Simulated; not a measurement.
# Cs4Sn2Cl11Ag, r2SCAN: a self-consistent calculation at fixed positions

Program: an electronic-structure code (development build), plane waves with its own PAW datasets. The cell is a crystal's, with a point defect. It was generated, and needn't be a real material.

## Input

Lengths are in Å, energies in eV and positions fractional. Keys for the starting density, mixing and convergence are left out.

```yaml
crystal:
  lattice:
    - [-10.423119, 5.262945, 5.126689]
    - [5.287014, 0.041919, 5.235678]
    - [5.23219, 5.207462, 0.096743]
  atoms:
    - { symbol: Cs, position: [0.130391, 0.393511, 0.374722] }
    - { symbol: Cs, position: [0.627524, 0.886746, 0.874967] }
    - { symbol: Cs, position: [0.373756, 0.121911, 0.140577] }
    - { symbol: Cs, position: [0.873597, 0.620997, 0.639375] }
    - { symbol: Sn, position: [0.002278, 0.001704, 0.007931] }
    - { symbol: Sn, position: [0.502431, 0.502747, 0.509582] }
    - { symbol: Cl, position: [0.377062, 0.622886, 0.62547] }
    - { symbol: Cl, position: [0.883781, 0.124347, 0.132712] }
    - { symbol: Cl, position: [0.11825, 0.87022, 0.361408] }
    - { symbol: Cl, position: [0.620532, 0.37727, 0.857706] }
    - { symbol: Cl, position: [0.114571, 0.881082, 0.861888] }
    - { symbol: Cl, position: [0.620615, 0.383795, 0.379094] }
    - { symbol: Cl, position: [0.384853, 0.615211, 0.156693] }
    - { symbol: Cl, position: [0.877993, 0.110577, 0.655221] }
    - { symbol: Cl, position: [0.117052, 0.355146, 0.875971] }
    - { symbol: Cl, position: [0.625006, 0.864973, 0.385009] }
    - { symbol: Ag, position: [0.378285, 0.126425, 0.618701] }
    - { symbol: Cl, position: [0.880447, 0.638528, 0.1244] }
kpoints:
  mp_grid: { grid: [2, 3, 3], shift: [0.5, 0.5, 0.5] }
magnetization:
  spin_polarized: false
scf:
  occupations: { method: gaussian, width: 0.2565 }
  lower_state_search: "off"
hamiltonian:
  pseudopotentials: { kind: paw }
  xc: r2scan
basis:
  ecutwfc: 500
```

## Result

- Free energy: -54372.0434 eV per cell, -3020.6691 eV per atom (its zero depends on the PAW datasets)
- Energy extrapolated to zero smearing: -54372.0428 eV per cell
- Valence electrons: 160
- k-points at the start of the run: 9
- Spin: not polarised

Electrons near each atom are the smooth valence density's integral over a sphere (radii in Å: Cs 1.40, Sn 1.40, Cl 1.28, Ag 1.40). The spheres may overlap, only waves up to 11 Å⁻¹ are summed, and the values aren't ionic charges.

| Atom | Electrons |
|---|---|
| Cs 1 | 6.68 |
| Cs 2 | 6.68 |
| Cs 3 | 6.67 |
| Cs 4 | 6.68 |
| Sn 5 | 12.10 |
| Sn 6 | 12.21 |
| Cl 7 | 6.22 |
| Cl 8 | 6.20 |
| Cl 9 | 6.22 |
| Cl 10 | 6.25 |
| Cl 11 | 6.20 |
| Cl 12 | 6.22 |
| Cl 13 | 6.25 |
| Cl 14 | 6.21 |
| Cl 15 | 6.23 |
| Cl 16 | 6.21 |
| Ag 17 | 17.99 |
| Cl 18 | 6.20 |

Long-wave Fourier components of the smooth valence density, as its integral over the cell times exp(-iG·r), in electrons:

| h k l | d, Å | Re | Im |
|---|---|---|---|
| 1 0 0 | 12.027 | -8.11 | -7.65 |
| 1 -1 -1 | 6.347 | -7.06 | 8.36 |
| 0 1 0 | 6.264 | 7.76 | -7.28 |
| 0 0 1 | 6.240 | -9.45 | 7.99 |
| 0 1 1 | 6.088 | 27.1 | 9.45 |
| 1 -1 0 | 6.023 | 26.6 | -11.1 |
| 2 0 0 | 6.014 | 28.0 | 10.4 |
| 1 0 -1 | 5.939 | 29.8 | 12.1 |
| 2 -1 -1 | 5.235 | 31.6 | -2.55 |
| 1 0 1 | 5.210 | 31.9 | 1.09 |
| 1 1 0 | 5.183 | 10.4 | 1.04 |
| 1 1 1 | 4.824 | 7.68 | -7.79 |
| 2 -1 0 | 4.796 | -6.96 | 7.94 |
| 2 0 -1 | 4.722 | 7.07 | -7.82 |

This state isn't known to be the ground state.
